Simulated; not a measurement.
# InTlSe2, PBE: a self-consistent calculation at fixed positions

Program: an electronic-structure code (development build), plane waves with its own PAW datasets. The cell is a known structure type with other elements put in, then strained and with its atoms displaced. It was generated, and needn't be a real material.

## Input

Lengths are in Å, energies in eV and positions fractional. Keys for the starting density, mixing and convergence are left out.

```yaml
crystal:
  lattice:
    - [0.005957, -2.029663, 3.365705]
    - [1.033726, -1.753811, -3.346997]
    - [7.988788, -0.135613, -0.067611]
  atoms:
    - { symbol: In, position: [0.486549, 0.996672, 0.511367] }
    - { symbol: Tl, position: [0.034831, 0.080189, 0.992882] }
    - { symbol: Se, position: [0.739104, 0.482153, 0.697053] }
    - { symbol: Se, position: [0.234505, 0.476929, 0.314426] }
kpoints:
  mp_grid: { grid: [5, 6, 3], shift: [0.0, 0.0, 0.0] }
magnetization:
  spin_polarized: false
scf:
  occupations: { method: fermi_dirac }
  lower_state_search: "off"
hamiltonian:
  pseudopotentials: { kind: paw }
  xc: pbe
basis:
  ecutwfc: 420
```

## Result

- Free energy: -27981.7314 eV per cell, -6995.4328 eV per atom (its zero depends on the PAW datasets)
- Energy extrapolated to zero smearing: -27981.7285 eV per cell
- Valence electrons: 58
- k-points at the start of the run: 46
- Spin: not polarised

Electrons near each atom are the smooth valence density's integral over a sphere (radii in Å: In 1.40, Tl 1.40, Se 1.40). The spheres may overlap, only waves up to 11 Å⁻¹ are summed, and the values aren't ionic charges.

| Atom | Electrons |
|---|---|
| In 1 | 11.52 |
| Tl 2 | 11.19 |
| Se 3 | 15.13 |
| Se 4 | 15.05 |

Long-wave Fourier components of the smooth valence density, as the integral over the cell of the density times exp(-iG·r), in electrons:

| h k l | d, Å | Re | Im |
|---|---|---|---|
| 0 0 1 | 7.561 | -10.9 | 1.70 |
| 0 0 2 | 3.780 | -1.08 | 0.82 |
| 0 1 1 | 3.373 | 6.79 | -2.28 |
| 1 0 0 | 3.353 | -0.33 | -2.33 |
| 1 -1 0 | 3.351 | -0.76 | 1.63 |
| 1 0 1 | 3.281 | -6.09 | -2.22 |
| 1 -1 -1 | 3.272 | -6.18 | 3.09 |
| 0 1 0 | 3.210 | -8.15 | -6.34 |
| 0 1 2 | 2.966 | 29.9 | -2.73 |
| 1 -1 1 | 2.890 | 33.3 | 0.46 |
| 1 0 -1 | 2.888 | 33.2 | 1.75 |
| 1 0 2 | 2.753 | 12.9 | -0.27 |
| 1 -1 -2 | 2.745 | 13.1 | 0.16 |
| 0 1 -1 | 2.661 | 5.88 | -2.50 |

This state isn't known to be the ground state.
